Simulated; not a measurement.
# Bi2Au2Sr2, PBE: a self-consistent calculation at fixed positions

Program: an electronic-structure code (development build), plane waves with its own PAW datasets. The cell is a known structure type with other elements put in, at an estimated volume. It was generated, and needn't be a real material.

## Input

Lengths are in Å, energies in eV and positions fractional. Keys for the starting density, mixing and convergence are left out.

```yaml
crystal:
  lattice:
    - [2.404558, 4.164817, 0.0]
    - [-2.404558, 4.164817, 0.0]
    - [0.0, 0.0, 9.095588]
  atoms:
    - { symbol: Bi, position: [0.3333, 0.3334, 0.75] }
    - { symbol: Bi, position: [0.6666, 0.6667, 0.25] }
    - { symbol: Au, position: [0.0, 0.0, 0.0] }
    - { symbol: Au, position: [0.0, 0.0, 0.5] }
    - { symbol: Sr, position: [0.3333, 0.3334, 0.25] }
    - { symbol: Sr, position: [0.6666, 0.6667, 0.75] }
kpoints:
  mp_grid: { grid: [4, 4, 2], shift: [0.0, 0.0, 0.5] }
magnetization:
  spin_polarized: false
scf:
  occupations: { method: methfessel_paxton, width: 0.2127 }
  lower_state_search: "off"
hamiltonian:
  pseudopotentials: { kind: paw }
  xc: pbe
basis:
  ecutwfc: 420
```

## Result

- Free energy: -58177.9972 eV per cell, -9696.3329 eV per atom (its zero depends on the PAW datasets)
- Energy extrapolated to zero smearing: -58177.9966 eV per cell
- Valence electrons: 88
- k-points at the start of the run: 7
- Spin: not polarised

Electrons near each atom are the smooth valence density's integral over a sphere (radii in Å: Bi 1.40, Au 1.40, Sr 1.40). The spheres may overlap, only waves up to 11 Å⁻¹ are summed, and the values aren't ionic charges.

| Atom | Electrons |
|---|---|
| Bi 1 | 13.04 |
| Bi 2 | 13.04 |
| Au 3 | 17.65 |
| Au 4 | 17.65 |
| Sr 5 | 8.29 |
| Sr 6 | 8.29 |

Long-wave Fourier components of the smooth valence density, as its integral over the cell times exp(-iG·r), in electrons:

| h k l | d, Å | Re | Im |
|---|---|---|---|
| 0 0 2 | 4.548 | -5.30 | 0.00 |
| 1 1 0 | 4.165 | 12.6 | 0.00 |
| 0 1 0 | 4.165 | 12.6 | 0.01 |
| 1 0 0 | 4.165 | 12.6 | -0.01 |
| 1 1 1 | 3.787 | -6.87 | 0.00 |
| 1 1 -1 | 3.787 | 6.87 | 0.00 |
| 0 1 1 | 3.787 | 6.87 | 0.00 |
| 0 1 -1 | 3.787 | -6.87 | 0.00 |
| 1 0 1 | 3.787 | 6.87 | 0.00 |
| 1 0 -1 | 3.787 | -6.87 | 0.00 |
| 1 1 2 | 3.071 | 36.8 | 0.00 |
| 1 1 -2 | 3.071 | 36.8 | 0.00 |
| 0 1 2 | 3.071 | 36.8 | 0.00 |
| 0 1 -2 | 3.071 | 36.8 | 0.00 |

This state isn't known to be the ground state.
